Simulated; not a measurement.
# O7Be6Sr2, a composed functional: a self-consistent calculation at fixed positions

Program: an electronic-structure code (development build), plane waves with its own PAW datasets. The cell is a crystal's, with a point defect. It was generated, and needn't be a real material.

## Input

Lengths are in Å, energies in eV and positions fractional. Keys for the starting density, mixing and convergence are left out.

```yaml
crystal:
  lattice:
    - [4.562527, -0.000179, 0.013125]
    - [-2.281419, 3.956995, -0.027126]
    - [0.0255, -0.046136, 8.977963]
  atoms:
    - { symbol: O, position: [0.659781, 0.319355, 0.251009] }
    - { symbol: O, position: [0.323112, 0.659819, 0.74721] }
    - { symbol: Be, position: [0.999428, 0.00729, 8.2e-05] }
    - { symbol: Be, position: [0.992011, 0.981569, 0.499644] }
    - { symbol: O, position: [0.666177, 0.994923, 0.000912] }
    - { symbol: O, position: [0.332565, 0.342979, 0.499342] }
    - { symbol: O, position: [0.995875, 0.654855, 0.001852] }
    - { symbol: O, position: [0.66131, 0.011968, 0.503223] }
    - { symbol: O, position: [0.985737, 0.662326, 0.503004] }
    - { symbol: Sr, position: [0.329263, 0.666911, 0.25863] }
    - { symbol: Sr, position: [0.667686, 0.321127, 0.746398] }
    - { symbol: Be, position: [0.333787, 0.666165, 0.561336] }
    - { symbol: Be, position: [0.359253, 0.683565, 0.933217] }
    - { symbol: Be, position: [0.665369, 0.346863, 0.063232] }
    - { symbol: Be, position: [0.674743, 0.323401, 0.42645] }
kpoints:
  mp_grid: { grid: [5, 5, 2], shift: [0.0, 0.5, 0.0] }
magnetization:
  spin_polarized: false
scf:
  occupations: { method: gaussian, width: 0.1381 }
  lower_state_search: "off"
hamiltonian:
  pseudopotentials: { kind: paw }
  xc: { exchange: { rpbe: 0.39, slater: 0.61 }, correlation: lda }
basis:
  ecutwfc: 420
```

## Result

- Free energy: -11521.4390 eV per cell, -768.0959 eV per atom (its zero depends on the PAW datasets)
- Energy extrapolated to zero smearing: -11521.4390 eV per cell
- Valence electrons: 74
- k-points at the start of the run: 26
- Spin: not polarised

Electrons near each atom are the smooth valence density's integral over a sphere (radii in Å: O 0.95, Be 1.31, Sr 1.40). The spheres may overlap, only waves up to 11 Å⁻¹ are summed, and the values aren't ionic charges.

| Atom | Electrons |
|---|---|
| O 1 | 5.78 |
| O 2 | 5.75 |
| Be 3 | 3.67 |
| Be 4 | 4.86 |
| O 5 | 5.92 |
| O 6 | 5.88 |
| O 7 | 5.86 |
| O 8 | 5.92 |
| O 9 | 5.94 |
| Sr 10 | 8.10 |
| Sr 11 | 8.10 |
| Be 12 | 4.68 |
| Be 13 | 3.83 |
| Be 14 | 3.71 |
| Be 15 | 4.83 |

Long-wave Fourier components of the smooth valence density, as its integral over the cell times exp(-iG·r), in electrons:

| h k l | d, Å | Re | Im |
|---|---|---|---|
| 0 0 1 | 8.977 | -6.60 | 0.04 |
| 0 0 2 | 4.489 | 7.98 | -0.13 |
| 0 1 0 | 3.957 | -9.07 | 3.50 |
| 1 -1 0 | 3.953 | -17.6 | 0.34 |
| 1 0 0 | 3.953 | -9.00 | 4.57 |
| 0 1 -1 | 3.635 | 2.77 | 4.27 |
| 1 -1 1 | 3.631 | -4.50 | -0.11 |
| 1 0 -1 | 3.618 | 2.82 | 3.84 |
| 1 0 1 | 3.617 | 2.62 | 4.52 |
| 0 1 1 | 3.607 | 2.75 | 4.06 |
| 1 -1 -1 | 3.604 | -3.99 | 0.31 |
| 0 0 3 | 2.993 | -3.05 | 0.14 |
| 0 1 -2 | 2.983 | 10.8 | 4.24 |
| 1 -1 2 | 2.982 | 5.27 | 0.06 |

This state isn't known to be the ground state.
